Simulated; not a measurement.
# SP, PBE: a self-consistent calculation at fixed positions

Program: an electronic-structure code (development build), plane waves with its own PAW datasets. The system is an isolated atom, molecule or cluster in a periodic box.

## Input

Lengths are in Å, energies in eV and positions fractional. Keys for the starting density, mixing and convergence are left out.

```yaml
crystal:
  lattice:
    - [10.576044, 0.0, 0.0]
    - [0.0, 10.186843, 0.0]
    - [0.0, 0.0, 12.449656]
  atoms:
    - { symbol: S, position: [0.036166, 0.215813, 0.745985] }
    - { symbol: P, position: [0.991122, 0.156239, 0.541028] }
kpoints:
  mp_grid: { grid: [1, 1, 1], shift: [0.0, 0.0, 0.0] }
magnetization:
  spin_polarized: false
scf:
  occupations: { method: fermi_dirac, width: 0.053 }
  lower_state_search: "off"
hamiltonian:
  pseudopotentials: { kind: paw }
  xc: pbe
basis:
  ecutwfc: 420
```

## Result

- Free energy: -1652.8921 eV per cell, -826.4461 eV per atom (its zero depends on the PAW datasets)
- Energy extrapolated to zero smearing: -1652.8325 eV per cell
- Valence electrons: 11
- k-points at the start of the run: 1
- Spin: not polarised

Electrons near each atom are the smooth valence density's integral over a sphere (radii in Å: S 1.32, P 1.39). The spheres may overlap, only waves up to 11 Å⁻¹ are summed, and the values aren't ionic charges.

| Atom | Electrons |
|---|---|
| S 1 | 4.79 |
| P 2 | 3.67 |

Long-wave Fourier components of the smooth valence density, as its integral over the cell times exp(-iG·r), in electrons:

| h k l | d, Å | Re | Im |
|---|---|---|---|
| 0 0 1 | 12.450 | -4.59 | 7.03 |
| 1 0 0 | 10.576 | 9.97 | -1.03 |
| 0 1 0 | 10.187 | 3.65 | -9.18 |
| 1 0 1 | 8.060 | -3.04 | 6.19 |
| 1 0 -1 | 8.060 | -5.32 | -6.52 |
| 0 1 1 | 7.884 | 3.91 | 5.26 |
| 0 1 -1 | 7.884 | -8.37 | 1.73 |
| 1 1 0 | 7.337 | 2.36 | -8.46 |
| 1 -1 0 | 7.337 | 4.28 | 8.19 |
| 1 1 1 | 6.321 | 3.61 | 3.64 |
| 1 1 -1 | 6.321 | -7.92 | 2.53 |
| 1 -1 1 | 6.321 | -7.26 | -0.65 |
| 1 -1 -1 | 6.321 | 3.43 | -5.92 |
| 0 0 2 | 6.225 | -1.74 | -2.24 |

This state isn't known to be the ground state.
